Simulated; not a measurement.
# Cl2Ag5S4PSe, a composed functional: a self-consistent calculation at fixed positions

Program: an electronic-structure code (development build), plane waves with its own PAW datasets. The cell is a crystal's, with a point defect. It was generated, and needn't be a real material.

## Input

Lengths are in Å, energies in eV and positions fractional. Keys for the starting density, mixing and convergence are left out.

```yaml
crystal:
  lattice:
    - [-7.553434, 0.021285, -0.009515]
    - [0.008037, -0.009344, 6.312924]
    - [-0.011987, 5.631385, 3.148143]
  atoms:
    - { symbol: Cl, position: [0.505507, 0.29157, 0.645177] }
    - { symbol: Cl, position: [0.499097, 0.940099, 0.338292] }
    - { symbol: Ag, position: [0.780438, 0.67586, 0.401806] }
    - { symbol: Ag, position: [0.219226, 0.051277, 0.620437] }
    - { symbol: Ag, position: [0.222211, 0.691243, 0.37078] }
    - { symbol: Ag, position: [0.774448, 0.070013, 0.618658] }
    - { symbol: S, position: [0.99641, 0.111002, 0.296954] }
    - { symbol: S, position: [0.006576, 0.3893, 0.728792] }
    - { symbol: Ag, position: [0.506186, 0.39229, 0.008204] }
    - { symbol: S, position: [0.757502, 0.656174, 0.981144] }
    - { symbol: S, position: [0.216299, 0.651253, 0.006312] }
    - { symbol: P, position: [0.999498, 0.477782, 0.988058] }
    - { symbol: Se, position: [0.508223, 0.799425, 0.070559] }
kpoints:
  mp_grid: { grid: [3, 3, 3], shift: [0.5, 0.0, 0.5] }
magnetization:
  spin_polarized: false
scf:
  occupations: { method: fermi_dirac, width: 0.019 }
  lower_state_search: "off"
hamiltonian:
  pseudopotentials: { kind: paw }
  xc: { exchange: slater, correlation: lda }
basis:
  ecutwfc: 420
```

## Result

- Free energy: -48964.4901 eV per cell, -3766.4992 eV per atom (its zero depends on the PAW datasets)
- Energy extrapolated to zero smearing: -48964.4901 eV per cell
- Valence electrons: 154
- k-points at the start of the run: 14
- Spin: not polarised

Electrons near each atom are the smooth valence density's integral over a sphere (radii in Å: Cl 1.28, Ag 1.40, S 1.32, P 1.39, Se 1.40). The spheres may overlap, only waves up to 11 Å⁻¹ are summed, and the values aren't ionic charges.

| Atom | Electrons |
|---|---|
| Cl 1 | 6.17 |
| Cl 2 | 6.26 |
| Ag 3 | 17.92 |
| Ag 4 | 17.95 |
| Ag 5 | 17.99 |
| Ag 6 | 18.00 |
| S 7 | 5.30 |
| S 8 | 5.44 |
| Ag 9 | 17.97 |
| S 10 | 5.57 |
| S 11 | 5.59 |
| P 12 | 5.44 |
| Se 13 | 15.25 |

Long-wave Fourier components of the smooth valence density, as its integral over the cell times exp(-iG·r), in electrons:

| h k l | d, Å | Re | Im |
|---|---|---|---|
| 1 0 0 | 7.553 | -16.4 | 1.74 |
| 0 0 1 | 5.636 | -15.7 | -5.37 |
| 0 1 0 | 5.515 | 3.58 | 18.6 |
| 0 1 1 | 5.501 | 6.80 | 14.1 |
| 1 0 1 | 4.529 | -30.0 | 6.17 |
| 1 0 -1 | 4.505 | -25.0 | -8.00 |
| 1 -1 0 | 4.465 | 1.85 | -0.71 |
| 1 1 1 | 4.448 | -0.88 | 0.29 |
| 1 -1 -1 | 4.446 | -1.86 | 0.12 |
| 1 1 0 | 4.444 | 6.00 | -3.28 |
| 2 0 0 | 3.777 | -15.8 | -4.52 |
| 0 1 -1 | 3.233 | -54.5 | -17.2 |
| 0 1 2 | 3.224 | -44.6 | -21.9 |
| 0 2 1 | 3.156 | -7.35 | 62.9 |

This state isn't known to be the ground state.
